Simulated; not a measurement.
# BaTiO3, HSE06: a self-consistent calculation at fixed positions

Program: an electronic-structure code (development build), plane waves with its own PAW datasets. The cell matches entry 1513252 of the Crystallography Open Database, at 0.981 times its volume per atom.

## Input

Lengths are in Å, energies in eV and positions fractional. Keys for the starting density, mixing and convergence are left out.

```yaml
crystal:
  lattice:
    - [3.96494499, 0.0, 0.0]
    - [0.0, 3.96494499, 0.0]
    - [0.0, 0.0, 4.01532031]
  atoms:
    - { symbol: Ba, position: [0.0, 0.0, 0.0] }
    - { symbol: Ti, position: [0.5, 0.5, 0.476], spin: 1.0 }
    - { symbol: O, position: [0.5, 0.5, 0.043] }
    - { symbol: O, position: [0.0, 0.5, 0.533] }
    - { symbol: O, position: [0.5, 0.0, 0.533] }
kpoints:
  mp_grid: { grid: [3, 3, 3], shift: [0, 0, 0] }
magnetization:
  spin_polarized: true
scf:
  occupations: { method: fermi_dirac, width: 0.0414 }
hamiltonian:
  pseudopotentials: { kind: paw }
  xc: hse06
basis:
  ecutwfc: 420
```

## Result

The hybrid ran on the mesh above. Its free energy and density were then corrected to a 5×5×5 mesh, by adding the change that a PBE run showed between the two meshes.

- Free energy: -10163.4384 eV per cell, -2032.6877 eV per atom (its zero depends on the PAW datasets)
- Valence electrons: 40
- k-points at the start of the run: 6
- Spin: collinear, with every site's spin moment under 0.01 μB

Electrons near each atom are the smooth valence density's integral over a sphere (radii in Å: Ba 1.40, Ti 1.40, O 0.95). The spheres may overlap, only waves up to 11 Å⁻¹ are summed, and the values aren't ionic charges.

| Atom | Electrons |
|---|---|
| Ba 1 | 7.44 |
| Ti 2 | 12.03 |
| O 3 | 5.81 |
| O 4 | 5.76 |
| O 5 | 5.76 |

Long-wave Fourier components of the smooth valence density, as its integral over the cell times exp(-iG·r), in electrons:

| h k l | d, Å | Re | Im |
|---|---|---|---|
| 0 0 1 | 4.015 | -8.43 | -0.56 |
| 0 1 0 | 3.965 | -8.47 | 0.00 |
| 1 0 0 | 3.965 | -8.47 | 0.00 |
| 0 1 1 | 2.821 | 5.52 | 2.23 |
| 0 1 -1 | 2.821 | 5.52 | -2.23 |
| 1 0 1 | 2.821 | 5.52 | 2.23 |
| 1 0 -1 | 2.821 | 5.52 | -2.23 |
| 1 1 0 | 2.804 | 5.36 | 0.00 |
| 1 -1 0 | 2.804 | 5.36 | 0.00 |
| 1 1 1 | 2.299 | 6.85 | -3.35 |
| 1 1 -1 | 2.299 | 6.85 | 3.35 |
| 1 -1 1 | 2.299 | 6.85 | -3.35 |
| 1 -1 -1 | 2.299 | 6.85 | 3.35 |
| 0 0 2 | 2.008 | 13.7 | -2.70 |

This state isn't known to be the ground state. A hybrid can settle in a wrong state on a partly filled d or f shell, so these values are doubtful.
